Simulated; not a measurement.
# PdGe2, PBE: a self-consistent calculation at fixed positions

Program: an electronic-structure code (development build), plane waves with its own PAW datasets. The cell is a known structure type with other elements put in, at an estimated volume. It was generated, and needn't be a real material.

## Input

Lengths are in Å, energies in eV and positions fractional. Keys for the starting density, mixing and convergence are left out.

```yaml
crystal:
  lattice:
    - [3.6596017, 0.0, 0.0]
    - [-1.82980085, 3.16931245, 0.0]
    - [0.0, 0.0, 3.88193555]
  atoms:
    - { symbol: Pd, position: [0.0, 0.0, 0.0] }
    - { symbol: Ge, position: [0.3333, 0.6667, 0.5] }
    - { symbol: Ge, position: [0.6666, 0.3333, 0.5] }
kpoints:
  mp_grid: { grid: [6, 6, 5], shift: [0.0, 0.0, 0.0] }
magnetization:
  spin_polarized: false
scf:
  occupations: { method: fermi_dirac }
  lower_state_search: "off"
hamiltonian:
  pseudopotentials: { kind: paw }
  xc: pbe
basis:
  ecutwfc: 420
```

## Result

- Free energy: -15559.7690 eV per cell, -5186.5897 eV per atom (its zero depends on the PAW datasets)
- Energy extrapolated to zero smearing: -15559.7560 eV per cell
- Valence electrons: 46
- k-points at the start of the run: 39
- Spin: not polarised

Electrons near each atom are the smooth valence density's integral over a sphere (radii in Å: Pd 1.40, Ge 1.40). The spheres may overlap, only waves up to 11 Å⁻¹ are summed, and the values aren't ionic charges.

| Atom | Electrons |
|---|---|
| Pd 1 | 17.21 |
| Ge 2 | 13.96 |
| Ge 3 | 13.96 |

Long-wave Fourier components of the smooth valence density, as its integral over the cell times exp(-iG·r), in electrons:

| h k l | d, Å | Re | Im |
|---|---|---|---|
| 0 0 1 | 3.882 | -8.17 | 0.00 |
| 0 1 0 | 3.169 | 2.20 | 0.00 |
| 1 0 0 | 3.169 | 2.19 | 0.00 |
| 1 -1 0 | 3.169 | 2.19 | 0.00 |
| 0 1 1 | 2.455 | 18.2 | 0.00 |
| 0 1 -1 | 2.455 | 18.2 | 0.00 |
| 1 0 1 | 2.455 | 18.3 | 0.00 |
| 1 0 -1 | 2.455 | 18.3 | 0.00 |
| 1 -1 1 | 2.455 | 18.3 | 0.00 |
| 1 -1 -1 | 2.455 | 18.3 | 0.00 |
| 0 0 2 | 1.941 | 21.5 | 0.00 |
| 1 1 0 | 1.830 | 19.8 | 0.00 |
| 1 -2 0 | 1.830 | 19.8 | 0.00 |
| 2 -1 0 | 1.830 | 19.8 | 0.01 |

This state isn't known to be the ground state.
